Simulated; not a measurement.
# S2NaCrGd2N2, a composed functional: a self-consistent calculation at fixed positions

Program: an electronic-structure code (development build), plane waves with its own PAW datasets. The cell is a stack of two films. It was generated, and needn't be a real material.

## Input

Lengths are in Å, energies in eV and positions fractional. Keys for the starting density, mixing and convergence are left out.

```yaml
crystal:
  lattice:
    - [3.657543, 0.006126, -0.057188]
    - [-1.823466, 3.19297, 0.070657]
    - [-0.214467, 0.182145, 13.161364]
  atoms:
    - { symbol: S, position: [0.991432, 0.116731, 0.303189] }
    - { symbol: S, position: [0.671674, 0.446714, 0.044882] }
    - { symbol: Na, position: [0.344524, 0.789457, 0.172466] }
    - { symbol: Cr, position: [0.662935, 0.467805, 0.391542] }
    - { symbol: Gd, position: [0.564438, 0.879795, 0.564105] }
    - { symbol: Gd, position: [0.233026, 0.227297, 0.811603] }
    - { symbol: "N", position: [0.256919, 0.230797, 0.629206] }
    - { symbol: "N", position: [0.896251, 0.550222, 0.874578] }
kpoints:
  mp_grid: { grid: [6, 6, 2], shift: [0.5, 0.0, 0.5] }
magnetization:
  spin_polarized: false
scf:
  occupations: { method: gaussian, width: 0.2533 }
  lower_state_search: standard
hamiltonian:
  pseudopotentials: { kind: paw }
  xc: { exchange: r2scan, correlation: pbesol }
basis:
  ecutwfc: 500
```

## Result

- Free energy: -26167.5711 eV per cell, -3270.9464 eV per atom (its zero depends on the PAW datasets)
- Energy extrapolated to zero smearing: -26167.3777 eV per cell
- Valence electrons: 81
- k-points at the start of the run: 36
- Spin: not polarised

Electrons near each atom are the smooth valence density's integral over a sphere (radii in Å: S 1.32, Na 1.40, Cr 1.40, Gd 1.40, N 1.02). The spheres may overlap, only waves up to 11 Å⁻¹ are summed, and the values aren't ionic charges.

| Atom | Electrons |
|---|---|
| S 1 | 5.44 |
| S 2 | 5.03 |
| Na 3 | 8.41 |
| Cr 4 | 13.17 |
| Gd 5 | 16.03 |
| Gd 6 | 15.97 |
| N 7 | 4.86 |
| N 8 | 4.73 |

Long-wave Fourier components of the smooth valence density, as its integral over the cell times exp(-iG·r), in electrons:

| h k l | d, Å | Re | Im |
|---|---|---|---|
| 0 0 1 | 13.153 | -12.1 | 6.55 |
| 0 0 2 | 6.576 | -2.15 | 5.54 |
| 0 0 3 | 4.384 | -13.0 | 2.96 |
| 0 0 4 | 3.288 | -17.4 | -17.8 |
| 0 1 0 | 3.195 | -1.72 | -4.17 |
| 1 0 0 | 3.179 | -13.5 | -2.86 |
| 1 -1 0 | 3.168 | 7.56 | -1.37 |
| 0 1 1 | 3.124 | 7.15 | 2.34 |
| 1 -1 -1 | 3.109 | 1.87 | -17.2 |
| 1 0 -1 | 3.100 | 1.19 | -14.0 |
| 0 1 -1 | 3.086 | -15.7 | -8.75 |
| 1 0 1 | 3.080 | 21.9 | -7.47 |
| 1 -1 1 | 3.051 | -5.06 | 5.26 |
| 0 1 2 | 2.905 | 13.4 | -6.69 |

This state isn't known to be the ground state.
